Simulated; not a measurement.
# Cd4Hf2, PBE: a self-consistent calculation at fixed positions

Program: an electronic-structure code (development build), plane waves with its own PAW datasets. The cell is a known structure type with other elements put in, at an estimated volume. It was generated, and needn't be a real material.

## Input

Lengths are in Å, energies in eV and positions fractional. Keys for the starting density, mixing and convergence are left out.

```yaml
crystal:
  lattice:
    - [0.0, 4.14465, 4.14465]
    - [4.14465, 0.0, 4.14465]
    - [4.14465, 4.14465, 0.0]
  atoms:
    - { symbol: Cd, position: [0.625, 0.625, 0.625] }
    - { symbol: Cd, position: [0.125, 0.625, 0.625] }
    - { symbol: Cd, position: [0.625, 0.625, 0.125] }
    - { symbol: Cd, position: [0.625, 0.125, 0.625] }
    - { symbol: Hf, position: [0.0, 0.0, 0.0] }
    - { symbol: Hf, position: [0.25, 0.25, 0.25] }
kpoints:
  mp_grid: { grid: [4, 4, 4], shift: [0.0, 0.0, 0.0] }
magnetization:
  spin_polarized: false
scf:
  occupations: { method: fermi_dirac, width: 0.0116 }
  lower_state_search: "off"
hamiltonian:
  pseudopotentials: { kind: paw }
  xc: pbe
basis:
  ecutwfc: 420
```

## Result

- Free energy: -64459.3917 eV per cell, -10743.2320 eV per atom (its zero depends on the PAW datasets)
- Energy extrapolated to zero smearing: -64459.3899 eV per cell
- Valence electrons: 132
- k-points at the start of the run: 8
- Spin: not polarised

Electrons near each atom are the smooth valence density's integral over a sphere (radii in Å: Cd 1.40, Hf 1.40). The spheres may overlap, only waves up to 11 Å⁻¹ are summed, and the values aren't ionic charges.

| Atom | Electrons |
|---|---|
| Cd 1 | 18.79 |
| Cd 2 | 18.79 |
| Cd 3 | 18.79 |
| Cd 4 | 18.79 |
| Hf 5 | 23.58 |
| Hf 6 | 23.58 |

Long-wave Fourier components of the smooth valence density, as its integral over the cell times exp(-iG·r), in electrons:

| h k l | d, Å | Re | Im |
|---|---|---|---|
| 0 0 1 | 4.786 | -2.15 | 2.15 |
| 0 1 0 | 4.786 | -2.15 | 2.15 |
| 1 0 0 | 4.786 | -2.15 | 2.15 |
| 1 1 1 | 4.786 | -2.15 | -2.15 |
| 0 1 -1 | 2.931 | 33.8 | 0.00 |
| 1 0 -1 | 2.931 | 33.8 | 0.00 |
| 1 1 2 | 2.931 | 33.8 | 0.00 |
| 1 2 1 | 2.931 | 33.8 | 0.00 |
| 1 -1 0 | 2.931 | 33.8 | 0.00 |
| 2 1 1 | 2.931 | 33.8 | 0.00 |
| 0 1 2 | 2.499 | 31.5 | 31.5 |
| 0 2 1 | 2.499 | 31.5 | 31.5 |
| 1 0 2 | 2.499 | 31.5 | 31.5 |
| 1 1 -1 | 2.499 | 31.5 | -31.5 |

This state isn't known to be the ground state.
